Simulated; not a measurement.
# Be2K2Cl8Pb, revPBE: a self-consistent calculation at fixed positions

Program: an electronic-structure code (development build), plane waves with its own PAW datasets. The cell is a known structure type with other elements put in, at an estimated volume. It was generated, and needn't be a real material.

## Input

Lengths are in Å, energies in eV and positions fractional. Keys for the starting density, mixing and convergence are left out.

```yaml
crystal:
  lattice:
    - [6.480698, 0.0, 0.0]
    - [-3.240349, 5.612451, 0.0]
    - [-3.240349, 1.870813, 8.118194]
  atoms:
    - { symbol: Be, position: [0.407, 0.593, 0.221] }
    - { symbol: Be, position: [0.593, 0.407, 0.779] }
    - { symbol: K, position: [0.206, 0.794, 0.618] }
    - { symbol: K, position: [0.794, 0.206, 0.382] }
    - { symbol: Cl, position: [0.33, 0.67, 0.99] }
    - { symbol: Cl, position: [0.67, 0.33, 0.01] }
    - { symbol: Pb, position: [0.0, 0.0, 0.0] }
    - { symbol: Cl, position: [0.277, 0.723, 0.293] }
    - { symbol: Cl, position: [0.277, 0.261, 0.293] }
    - { symbol: Cl, position: [0.739, 0.723, 0.293] }
    - { symbol: Cl, position: [0.723, 0.277, 0.707] }
    - { symbol: Cl, position: [0.261, 0.277, 0.707] }
    - { symbol: Cl, position: [0.723, 0.739, 0.707] }
kpoints:
  mp_grid: { grid: [4, 4, 3], shift: [0.5, 0.5, 0.0] }
magnetization:
  spin_polarized: false
scf:
  occupations: { method: fermi_dirac }
  lower_state_search: "off"
hamiltonian:
  pseudopotentials: { kind: paw }
  xc: revpbe
basis:
  ecutwfc: 420
```

## Result

- Free energy: -23860.6905 eV per cell, -1835.4377 eV per atom (its zero depends on the PAW datasets)
- Energy extrapolated to zero smearing: -23860.6905 eV per cell
- Valence electrons: 92
- k-points at the start of the run: 16
- Spin: not polarised

Electrons near each atom are the smooth valence density's integral over a sphere (radii in Å: Be 1.31, K 1.40, Cl 1.28, Pb 1.40). The spheres may overlap, only waves up to 11 Å⁻¹ are summed, and the values aren't ionic charges.

| Atom | Electrons |
|---|---|
| Be 1 | 4.05 |
| Be 2 | 4.05 |
| K 3 | 7.82 |
| K 4 | 7.82 |
| Cl 5 | 6.36 |
| Cl 6 | 6.36 |
| Pb 7 | 11.63 |
| Cl 8 | 6.39 |
| Cl 9 | 6.39 |
| Cl 10 | 6.39 |
| Cl 11 | 6.39 |
| Cl 12 | 6.39 |
| Cl 13 | 6.39 |

Long-wave Fourier components of the smooth valence density, as its integral over the cell times exp(-iG·r), in electrons:

| h k l | d, Å | Re | Im |
|---|---|---|---|
| 0 0 1 | 8.118 | 3.77 | 0.00 |
| 1 0 0 | 5.469 | 2.39 | 0.00 |
| 0 1 0 | 5.469 | 2.39 | 0.00 |
| 1 -1 -1 | 5.469 | 2.39 | 0.00 |
| 0 1 1 | 5.097 | 5.35 | 0.00 |
| 1 0 -1 | 5.097 | 5.35 | 0.00 |
| 1 -1 0 | 5.097 | 5.35 | 0.00 |
| 0 1 -1 | 4.127 | 1.40 | 0.00 |
| 1 0 1 | 4.127 | 1.40 | 0.00 |
| 1 -1 -2 | 4.127 | 1.40 | 0.00 |
| 0 0 2 | 4.059 | -6.70 | 0.00 |
| 1 -1 1 | 3.679 | 15.3 | 0.00 |
| 0 1 2 | 3.679 | 15.3 | 0.00 |
| 1 0 -2 | 3.679 | 15.3 | 0.00 |

This state isn't known to be the ground state.
